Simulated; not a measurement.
# Cs2Nd2Hg2Se6, PBE: a self-consistent calculation at fixed positions

Program: an electronic-structure code (development build), plane waves with its own PAW datasets. The cell is a known structure type with other elements put in, then strained and with its atoms displaced. It was generated, and needn't be a real material.

## Input

Lengths are in Å, energies in eV and positions fractional. Keys for the starting density, mixing and convergence are left out.

```yaml
crystal:
  lattice:
    - [4.292825, 0.011473, -0.015142]
    - [2.125202, -8.262697, -0.058921]
    - [0.039289, -0.072074, -11.592045]
  atoms:
    - { symbol: Cs, position: [0.699781, 0.537907, 0.743441] }
    - { symbol: Cs, position: [0.277768, 0.492865, 0.237657] }
    - { symbol: Nd, position: [0.082649, 0.957221, 0.992224] }
    - { symbol: Nd, position: [0.069664, 0.014567, 0.509156] }
    - { symbol: Hg, position: [0.417854, 0.122438, 0.769978] }
    - { symbol: Hg, position: [0.507434, 0.891925, 0.235646] }
    - { symbol: Se, position: [0.349809, 0.271793, 0.95781] }
    - { symbol: Se, position: [0.63034, 0.777211, 0.435165] }
    - { symbol: Se, position: [0.641054, 0.7184, 0.047894] }
    - { symbol: Se, position: [0.371758, 0.22478, 0.541838] }
    - { symbol: Se, position: [0.046656, 0.881123, 0.728759] }
    - { symbol: Se, position: [0.964568, 0.118647, 0.234639] }
kpoints:
  mp_grid: { grid: [4, 2, 2], shift: [0.0, 0.0, 0.5] }
magnetization:
  spin_polarized: false
scf:
  occupations: { method: fermi_dirac }
  lower_state_search: "off"
hamiltonian:
  pseudopotentials: { kind: paw }
  xc: pbe
basis:
  ecutwfc: 420
```

## Result

- Free energy: -86454.6978 eV per cell, -7204.5582 eV per atom (its zero depends on the PAW datasets)
- Energy extrapolated to zero smearing: -86454.0174 eV per cell
- Valence electrons: 182
- k-points at the start of the run: 8
- Spin: not polarised

Electrons near each atom are the smooth valence density's integral over a sphere (radii in Å: Cs 1.40, Nd 1.40, Hg 1.40, Se 1.40). The spheres may overlap, only waves up to 11 Å⁻¹ are summed, and the values aren't ionic charges.

| Atom | Electrons |
|---|---|
| Cs 1 | 6.67 |
| Cs 2 | 6.69 |
| Nd 3 | 11.46 |
| Nd 4 | 11.61 |
| Hg 5 | 18.56 |
| Hg 6 | 18.66 |
| Se 7 | 14.93 |
| Se 8 | 15.05 |
| Se 9 | 15.05 |
| Se 10 | 15.14 |
| Se 11 | 15.01 |
| Se 12 | 14.96 |

Long-wave Fourier components of the smooth valence density, as its integral over the cell times exp(-iG·r), in electrons:

| h k l | d, Å | Re | Im |
|---|---|---|---|
| 0 0 1 | 11.591 | 4.43 | -1.42 |
| 0 1 0 | 8.268 | 59.4 | 2.14 |
| 0 1 1 | 6.771 | 11.9 | 1.69 |
| 0 1 -1 | 6.692 | -26.8 | 1.41 |
| 0 0 2 | 5.796 | -6.19 | -4.66 |
| 0 1 2 | 4.774 | -10.7 | -3.06 |
| 0 1 -2 | 4.718 | -16.5 | 0.35 |
| 1 0 0 | 4.160 | -23.7 | -16.6 |
| 1 1 0 | 4.150 | -26.0 | -13.7 |
| 0 2 0 | 4.134 | -17.6 | -0.37 |
| 1 0 1 | 3.920 | 15.5 | 2.06 |
| 1 1 1 | 3.919 | -23.8 | -0.35 |
| 1 0 -1 | 3.911 | -19.7 | -4.81 |
| 0 2 1 | 3.909 | 5.85 | 0.70 |

This state isn't known to be the ground state.
